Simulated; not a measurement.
# ThS, r2SCAN50: a self-consistent calculation at fixed positions

Program: an electronic-structure code (development build), plane waves with its own PAW datasets. The cell is a known structure type with other elements put in, at an estimated volume. It was generated, and needn't be a real material.

## Input

Lengths are in Å, energies in eV and positions fractional. Keys for the starting density, mixing and convergence are left out.

```yaml
crystal:
  lattice:
    - [0.0, 2.853991, 2.853991]
    - [2.853991, 0.0, 2.853991]
    - [2.853991, 2.853991, 0.0]
  atoms:
    - { symbol: Th, position: [0.0, 0.0, 0.0] }
    - { symbol: S, position: [0.5, 0.5, 0.5] }
kpoints:
  mp_grid: { grid: [3, 3, 3], shift: [0, 0, 0] }
magnetization:
  spin_polarized: false
scf:
  occupations: { method: fermi_dirac, width: 0.1144 }
hamiltonian:
  pseudopotentials: { kind: paw }
  xc: r2scan50
basis:
  ecutwfc: 500
```

## Result

The hybrid ran on the mesh above. Its free energy and density were then corrected to a 6×6×6 mesh, by adding the change that an r2SCAN run showed between the two meshes.

- Free energy: -14147.3102 eV per cell, -7073.6551 eV per atom (its zero depends on the PAW datasets)
- Valence electrons: 18
- k-points at the start of the run: 4
- Spin: not polarised

Electrons near each atom are the smooth valence density's integral over a sphere (radii in Å: Th 1.40, S 1.32). The spheres may overlap, only waves up to 11 Å⁻¹ are summed, and the values aren't ionic charges.

| Atom | Electrons |
|---|---|
| Th 1 | 8.49 |
| S 2 | 5.63 |

Long-wave Fourier components of the smooth valence density, as its integral over the cell times exp(-iG·r), in electrons:

| h k l | d, Å | Re | Im |
|---|---|---|---|
| 0 0 1 | 3.296 | 1.41 | 0.00 |
| 0 1 0 | 3.296 | 1.41 | 0.00 |
| 1 0 0 | 3.296 | 1.41 | 0.00 |
| 1 1 1 | 3.296 | 1.41 | 0.00 |
| 0 1 1 | 2.854 | 5.69 | 0.00 |
| 1 0 1 | 2.854 | 5.69 | 0.00 |
| 1 1 0 | 2.854 | 5.69 | 0.00 |
| 0 1 -1 | 2.018 | 1.91 | 0.00 |
| 1 0 -1 | 2.018 | 1.91 | 0.00 |
| 1 1 2 | 2.018 | 1.91 | 0.00 |
| 1 2 1 | 2.018 | 1.91 | 0.00 |
| 1 -1 0 | 2.018 | 1.91 | 0.00 |
| 2 1 1 | 2.018 | 1.91 | 0.00 |
| 0 1 2 | 1.721 | 0.06 | 0.00 |

A later search on this cell and these settings reached a lower state, so the state above isn't the ground state.
